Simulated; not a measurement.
# S12Tl12B4, a composed functional: a self-consistent calculation at fixed positions

Program: an electronic-structure code (development build), plane waves with its own PAW datasets. The cell is disordered. It was generated, and needn't be a real material.

## Input

Lengths are in Å, energies in eV and positions fractional. Keys for the starting density, mixing and convergence are left out.

```yaml
crystal:
  lattice:
    - [8.337144, 1.333228, -0.324605]
    - [1.755445, 9.273837, -1.497119]
    - [-1.422953, -0.417383, 9.715091]
  atoms:
    - { symbol: S, position: [0.938103, 0.339224, 0.641147] }
    - { symbol: S, position: [0.169533, 0.363262, 0.167416] }
    - { symbol: S, position: [0.831912, 0.22997, 0.370914] }
    - { symbol: S, position: [0.663657, 0.855499, 0.704768] }
    - { symbol: Tl, position: [0.529583, 0.338607, 0.158546] }
    - { symbol: Tl, position: [0.880954, 0.801999, 0.030424] }
    - { symbol: Tl, position: [0.524464, 0.421399, 0.59476] }
    - { symbol: Tl, position: [0.732325, 0.049657, 0.533778] }
    - { symbol: Tl, position: [0.316275, 0.671897, 0.870648] }
    - { symbol: Tl, position: [0.538099, 0.97694, 0.212396] }
    - { symbol: Tl, position: [0.423346, 0.181576, 0.735003] }
    - { symbol: Tl, position: [0.659752, 0.605162, 0.098957] }
    - { symbol: B, position: [0.970743, 0.104664, 0.144685] }
    - { symbol: B, position: [0.005428, 0.76839, 0.532651] }
    - { symbol: B, position: [0.194832, 0.456681, 0.664804] }
    - { symbol: B, position: [0.908204, 0.61593, 0.636863] }
    - { symbol: S, position: [0.976785, 0.896677, 0.79266] }
    - { symbol: S, position: [0.088382, 0.896449, 0.298891] }
    - { symbol: S, position: [0.737039, 0.585462, 0.808836] }
    - { symbol: S, position: [0.727509, 0.10345, 0.941519] }
    - { symbol: S, position: [0.980178, 0.641979, 0.27811] }
    - { symbol: S, position: [0.780149, 0.529761, 0.387833] }
    - { symbol: S, position: [0.440878, 0.939505, 0.897557] }
    - { symbol: S, position: [0.112497, 0.48923, 0.928861] }
    - { symbol: Tl, position: [0.456122, 0.789628, 0.424127] }
    - { symbol: Tl, position: [0.144968, 0.006046, 0.610927] }
    - { symbol: Tl, position: [0.010515, 0.209876, 0.906655] }
    - { symbol: Tl, position: [0.200813, 0.224387, 0.420477] }
kpoints:
  mp_grid: { grid: [3, 2, 2], shift: [0.0, 0.5, 0.5] }
magnetization:
  spin_polarized: false
scf:
  occupations: { method: fermi_dirac }
  lower_state_search: "off"
hamiltonian:
  pseudopotentials: { kind: paw }
  xc: { exchange: r2scan, correlation: pbesol }
basis:
  ecutwfc: 500
```

## Result

- Free energy: -149187.5367 eV per cell, -5328.1263 eV per atom (its zero depends on the PAW datasets)
- Energy extrapolated to zero smearing: -149187.2811 eV per cell
- Valence electrons: 240
- k-points at the start of the run: 6
- Spin: not polarised

Electrons near each atom are the smooth valence density's integral over a sphere (radii in Å: S 1.32, Tl 1.40, B 1.15). The spheres may overlap, only waves up to 11 Å⁻¹ are summed, and the values aren't ionic charges.

| Atom | Electrons |
|---|---|
| S 1 | 5.08 |
| S 2 | 5.05 |
| S 3 | 5.09 |
| S 4 | 5.06 |
| Tl 5 | 11.16 |
| Tl 6 | 11.19 |
| Tl 7 | 11.16 |
| Tl 8 | 11.20 |
| Tl 9 | 11.16 |
| Tl 10 | 11.15 |
| Tl 11 | 11.20 |
| Tl 12 | 11.19 |
| B 13 | 1.98 |
| B 14 | 2.02 |
| B 15 | 2.07 |
| B 16 | 2.01 |
| S 17 | 5.13 |
| S 18 | 5.09 |
| S 19 | 5.09 |
| S 20 | 5.13 |
| S 21 | 4.97 |
| S 22 | 5.06 |
| S 23 | 5.09 |
| S 24 | 5.06 |
| Tl 25 | 11.18 |
| Tl 26 | 11.23 |
| Tl 27 | 11.18 |
| Tl 28 | 11.17 |

Long-wave Fourier components of the smooth valence density, as the integral over the cell of the density times exp(-iG·r), in electrons:

| h k l | d, Å | Re | Im |
|---|---|---|---|
| 0 0 1 | 9.509 | -3.02 | 9.60 |
| 0 1 0 | 8.852 | 14.4 | -6.36 |
| 1 0 0 | 7.886 | -7.28 | 10.6 |
| 0 1 -1 | 7.119 | -17.7 | 9.26 |
| 1 1 0 | 7.087 | -7.42 | -4.89 |
| 1 1 -1 | 6.505 | -1.37 | 0.47 |
| 1 0 -1 | 6.470 | -6.34 | 1.07 |
| 0 1 1 | 5.986 | -8.33 | 19.8 |
| 1 0 1 | 5.736 | 16.2 | 14.9 |
| 1 -1 0 | 5.145 | 17.2 | 0.57 |
| 1 1 1 | 5.109 | -8.08 | 19.2 |
| 0 0 2 | 4.755 | 4.92 | -4.41 |
| 1 -1 1 | 4.564 | -2.27 | 7.16 |
| 0 1 -2 | 4.526 | 11.2 | -1.22 |

This state isn't known to be the ground state.
